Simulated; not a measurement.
# LiBN4Si, HSE06: a self-consistent calculation at fixed positions

Program: an electronic-structure code (development build), plane waves with its own PAW datasets. The cell is a known structure type with other elements put in, at an estimated volume. It was generated, and needn't be a real material.

## Input

Lengths are in Å, energies in eV and positions fractional. Keys for the starting density, mixing and convergence are left out.

```yaml
crystal:
  lattice:
    - [0.0, 4.400784, 0.0]
    - [4.400784, 0.0, 0.0]
    - [2.200392, 2.200392, -3.405905]
  atoms:
    - { symbol: Li, position: [0.5, 0.5, 0.0] }
    - { symbol: B, position: [0.75, 0.25, 0.5] }
    - { symbol: "N", position: [0.283, 0.3984, 0.743] }
    - { symbol: "N", position: [0.6016, 0.026, 0.257] }
    - { symbol: "N", position: [0.974, 0.8586, 0.743] }
    - { symbol: "N", position: [0.1414, 0.717, 0.257] }
    - { symbol: Si, position: [0.0, 0.0, 0.0] }
kpoints:
  mp_grid: { grid: [3, 3, 4], shift: [0, 0, 0] }
magnetization:
  spin_polarized: false
scf:
  occupations: { method: fermi_dirac }
hamiltonian:
  pseudopotentials: { kind: paw }
  xc: hse06
basis:
  ecutwfc: 420
```

## Result

The hybrid ran on the mesh above. Its free energy and density were then corrected to a 5×5×5 mesh, by adding the change that a PBE run showed between the two meshes.

- Free energy: -2520.2967 eV per cell, -360.0424 eV per atom (its zero depends on the PAW datasets)
- Valence electrons: 30
- k-points at the start of the run: 19
- Spin: not polarised

Electrons near each atom are the smooth valence density's integral over a sphere (radii in Å: Li 1.40, B 1.15, N 1.02, Si 1.40). The spheres may overlap, only waves up to 11 Å⁻¹ are summed, and the values aren't ionic charges.

| Atom | Electrons |
|---|---|
| Li 1 | 3.53 |
| B 2 | 2.08 |
| N 3 | 4.74 |
| N 4 | 4.75 |
| N 5 | 4.75 |
| N 6 | 4.75 |
| Si 7 | 7.10 |

Long-wave Fourier components of the smooth valence density, as its integral over the cell times exp(-iG·r), in electrons:

| h k l | d, Å | Re | Im |
|---|---|---|---|
| 0 1 0 | 3.696 | 1.84 | 2.29 |
| 1 0 0 | 3.696 | 1.84 | -2.29 |
| 0 1 1 | 3.696 | 1.83 | -2.29 |
| 1 0 1 | 3.696 | 1.83 | 2.29 |
| 0 0 1 | 3.406 | 1.49 | 0.00 |
| 1 1 1 | 3.112 | 1.06 | 0.00 |
| 1 -1 0 | 3.112 | 1.05 | 0.00 |
| 1 1 0 | 2.297 | 2.52 | 8.32 |
| 1 1 2 | 2.297 | 2.52 | -8.32 |
| 1 -1 1 | 2.297 | 2.52 | 8.33 |
| 1 -1 -1 | 2.297 | 2.52 | -8.32 |
| 0 2 1 | 2.200 | -3.94 | 0.00 |
| 2 0 1 | 2.200 | -3.95 | 0.00 |
| 0 1 2 | 2.018 | -2.74 | -2.37 |

This state isn't known to be the ground state.
